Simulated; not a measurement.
# Te2, PBE: a self-consistent calculation at fixed positions

Program: an electronic-structure code (development build), plane waves with its own PAW datasets. The system is an isolated atom, molecule or cluster in a periodic box.

## Input

Lengths are in Å, energies in eV and positions fractional. Keys for the starting density, mixing and convergence are left out.

```yaml
crystal:
  lattice:
    - [9.555807, 0.0, 0.0]
    - [0.0, 10.089625, 0.0]
    - [0.0, 0.0, 6.703484]
  atoms:
    - { symbol: Te, position: [0.502424, 0.79636, 0.398876] }
    - { symbol: Te, position: [0.258506, 0.672443, 0.512806] }
kpoints:
  mp_grid: { grid: [1, 1, 1], shift: [0.0, 0.0, 0.0] }
magnetization:
  spin_polarized: false
scf:
  occupations: { method: fermi_dirac }
  lower_state_search: "off"
hamiltonian:
  pseudopotentials: { kind: paw }
  xc: pbe
basis:
  ecutwfc: 420
```

## Result

- Free energy: -13958.0753 eV per cell, -6979.0377 eV per atom (its zero depends on the PAW datasets)
- Energy extrapolated to zero smearing: -13957.9368 eV per cell
- Valence electrons: 32
- k-points at the start of the run: 1
- Spin: not polarised

Electrons near each atom are the smooth valence density's integral over a sphere (radii in Å: Te 1.40). The spheres may overlap, only waves up to 11 Å⁻¹ are summed, and the values aren't ionic charges.

| Atom | Electrons |
|---|---|
| Te 1 | 13.92 |
| Te 2 | 13.91 |

Long-wave Fourier components of the smooth valence density, as its integral over the cell times exp(-iG·r), in electrons:

| h k l | d, Å | Re | Im |
|---|---|---|---|
| 0 1 0 | 10.090 | -2.73 | 27.8 |
| 1 0 0 | 9.556 | -15.9 | -14.8 |
| 1 1 0 | 6.938 | 8.69 | -7.65 |
| 1 -1 0 | 6.938 | -16.0 | 20.9 |
| 0 0 1 | 6.704 | -25.3 | -7.21 |
| 0 1 1 | 5.583 | 9.76 | -24.8 |
| 0 1 -1 | 5.583 | -3.50 | -19.3 |
| 1 0 1 | 5.488 | 12.5 | 20.8 |
| 1 0 -1 | 5.488 | 10.3 | 5.28 |
| 0 2 0 | 5.045 | -18.0 | -3.57 |
| 1 1 1 | 4.821 | -15.9 | 7.58 |
| 1 1 -1 | 4.821 | -0.84 | 1.31 |
| 1 -1 1 | 4.821 | 20.1 | -15.0 |
| 1 -1 -1 | 4.821 | 6.87 | -17.4 |

This state isn't known to be the ground state.
